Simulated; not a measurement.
# Ni9Gd3, a composed functional: a self-consistent calculation at fixed positions

Program: an electronic-structure code (development build), plane waves with its own PAW datasets. The cell is a known structure type with other elements put in, then strained and with its atoms displaced. It was generated, and needn't be a real material.

## Input

Lengths are in Å, energies in eV and positions fractional. Keys for the starting density, mixing and convergence are left out.

```yaml
crystal:
  lattice:
    - [5.08421, 0.052153, 0.024917]
    - [-2.496939, 4.365997, -0.106259]
    - [-2.487328, 1.265284, 8.305715]
  atoms:
    - { symbol: Ni, position: [0.608284, 0.424505, 0.230896] }
    - { symbol: Ni, position: [0.607793, 0.957515, 0.237977] }
    - { symbol: Ni, position: [0.032022, 0.4002, 0.243038] }
    - { symbol: Ni, position: [0.431182, 0.601704, 0.738063] }
    - { symbol: Ni, position: [0.91697, 0.565907, 0.757336] }
    - { symbol: Ni, position: [0.40584, 0.0502, 0.764004] }
    - { symbol: Ni, position: [0.340802, 0.673074, 0.013006] }
    - { symbol: Ni, position: [0.645499, 0.322071, 0.000729] }
    - { symbol: Gd, position: [0.001719, 0.013332, 0.016783] }
    - { symbol: Ni, position: [0.465503, 0.469541, 0.509862] }
    - { symbol: Gd, position: [0.144409, 0.889437, 0.410181] }
    - { symbol: Gd, position: [0.846531, 0.149932, 0.563886] }
kpoints:
  mp_grid: { grid: [4, 4, 2], shift: [0.5, 0.5, 0.5] }
magnetization:
  spin_polarized: false
scf:
  occupations: { method: fermi_dirac }
  lower_state_search: standard
hamiltonian:
  pseudopotentials: { kind: paw }
  xc: { exchange: r2scan, correlation: pbesol }
basis:
  ecutwfc: 500
```

## Result

- Free energy: -80697.5919 eV per cell, -6724.7993 eV per atom (its zero depends on the PAW datasets)
- Energy extrapolated to zero smearing: -80697.1933 eV per cell
- Valence electrons: 216
- k-points at the start of the run: 16
- Spin: not polarised

Electrons near each atom are the smooth valence density's integral over a sphere (radii in Å: Ni 1.38, Gd 1.40). The spheres may overlap, only waves up to 11 Å⁻¹ are summed, and the values aren't ionic charges.

| Atom | Electrons |
|---|---|
| Ni 1 | 17.89 |
| Ni 2 | 17.88 |
| Ni 3 | 17.92 |
| Ni 4 | 17.69 |
| Ni 5 | 17.65 |
| Ni 6 | 17.68 |
| Ni 7 | 17.65 |
| Ni 8 | 17.79 |
| Gd 9 | 15.88 |
| Ni 10 | 17.66 |
| Gd 11 | 15.98 |
| Gd 12 | 15.98 |

Long-wave Fourier components of the smooth valence density, as its integral over the cell times exp(-iG·r), in electrons:

| h k l | d, Å | Re | Im |
|---|---|---|---|
| 0 0 1 | 8.344 | 9.67 | -4.48 |
| 1 0 0 | 4.362 | -26.5 | 5.21 |
| 0 1 0 | 4.354 | -21.3 | -8.06 |
| 1 -1 -1 | 4.273 | -24.8 | -3.87 |
| 1 0 -1 | 4.200 | -17.5 | 10.7 |
| 0 0 2 | 4.172 | -17.8 | -10.5 |
| 1 -1 0 | 4.155 | -15.3 | -1.03 |
| 0 1 1 | 4.088 | -13.7 | -2.13 |
| 0 1 -1 | 3.666 | 11.9 | 6.76 |
| 1 0 1 | 3.600 | 8.53 | -4.12 |
| 1 -1 -2 | 3.528 | 7.25 | 7.57 |
| 1 0 -2 | 3.342 | -7.20 | -15.7 |
| 1 -1 1 | 3.337 | -4.63 | -2.08 |
| 0 1 2 | 3.233 | 1.95 | 2.33 |

This state isn't known to be the ground state.
